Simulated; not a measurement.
# Cl2Na2O4H8, r2SCAN: a self-consistent calculation at fixed positions

Program: an electronic-structure code (development build), plane waves with its own PAW datasets. The cell is a known structure type with other elements put in, at an estimated volume. It was generated, and needn't be a real material.

## Input

Lengths are in Å, energies in eV and positions fractional. Keys for the starting density, mixing and convergence are left out.

```yaml
crystal:
  lattice:
    - [5.600933, 0.0, 0.0]
    - [-2.788215, 6.064806, 0.0]
    - [-0.97636, -2.907274, 5.947298]
  atoms:
    - { symbol: Cl, position: [0.13488, 0.877, 0.22314] }
    - { symbol: Cl, position: [0.86512, 0.123, 0.77686] }
    - { symbol: Na, position: [0.81825, 0.64198, 0.48136] }
    - { symbol: Na, position: [0.18175, 0.35802, 0.51864] }
    - { symbol: O, position: [0.38251, 0.51221, 0.2879] }
    - { symbol: O, position: [0.61749, 0.48779, 0.7121] }
    - { symbol: O, position: [0.21524, 0.7204, 0.71123] }
    - { symbol: O, position: [0.78476, 0.2796, 0.28877] }
    - { symbol: H, position: [0.382028, 0.848174, 0.733314] }
    - { symbol: H, position: [0.617972, 0.151826, 0.266686] }
    - { symbol: H, position: [0.210063, 0.74433, 0.852573] }
    - { symbol: H, position: [0.789937, 0.25567, 0.147427] }
    - { symbol: H, position: [0.274529, 0.378016, 0.152909] }
    - { symbol: H, position: [0.725471, 0.621984, 0.847091] }
    - { symbol: H, position: [0.34703, 0.632456, 0.283509] }
    - { symbol: H, position: [0.65297, 0.367544, 0.716491] }
kpoints:
  mp_grid: { grid: [4, 4, 3], shift: [0.5, 0.5, 0.0] }
magnetization:
  spin_polarized: false
scf:
  occupations: { method: fermi_dirac }
  lower_state_search: "off"
hamiltonian:
  pseudopotentials: { kind: paw }
  xc: r2scan
basis:
  ecutwfc: 500
```

## Result

- Free energy: -7555.3116 eV per cell, -472.2070 eV per atom (its zero depends on the PAW datasets)
- Energy extrapolated to zero smearing: -7555.3116 eV per cell
- Valence electrons: 64
- k-points at the start of the run: 24
- Spin: not polarised

Electrons near each atom are the smooth valence density's integral over a sphere (radii in Å: Cl 1.28, Na 1.40, O 0.95, H 0.66). The spheres may overlap, only waves up to 11 Å⁻¹ are summed, and the values aren't ionic charges.

| Atom | Electrons |
|---|---|
| Cl 1 | 6.21 |
| Cl 2 | 6.21 |
| Na 3 | 8.48 |
| Na 4 | 8.48 |
| O 5 | 6.15 |
| O 6 | 6.15 |
| O 7 | 6.15 |
| O 8 | 6.15 |
| H 9 | 1.20 |
| H 10 | 1.20 |
| H 11 | 1.21 |
| H 12 | 1.21 |
| H 13 | 1.20 |
| H 14 | 1.20 |
| H 15 | 1.20 |
| H 16 | 1.20 |

Long-wave Fourier components of the smooth valence density, as its integral over the cell times exp(-iG·r), in electrons:

| h k l | d, Å | Re | Im |
|---|---|---|---|
| 0 0 1 | 5.947 | -18.2 | 0.00 |
| 0 1 0 | 5.449 | -16.2 | 0.00 |
| 0 1 -1 | 5.357 | 16.5 | 0.00 |
| 1 -1 0 | 5.073 | 1.04 | 0.00 |
| 1 0 0 | 4.798 | 6.36 | 0.00 |
| 1 0 -1 | 4.547 | -0.14 | 0.00 |
| 1 -1 1 | 3.972 | -7.41 | 0.00 |
| 1 -1 -1 | 3.756 | -4.25 | 0.00 |
| 0 1 1 | 3.351 | 8.87 | 0.00 |
| 0 1 -2 | 3.287 | -5.15 | 0.00 |
| 1 1 -1 | 3.276 | 8.10 | 0.00 |
| 1 0 1 | 3.243 | -5.02 | 0.00 |
| 1 -2 1 | 3.177 | -10.6 | 0.00 |
| 1 -2 0 | 3.136 | -24.1 | 0.00 |

This state isn't known to be the ground state.
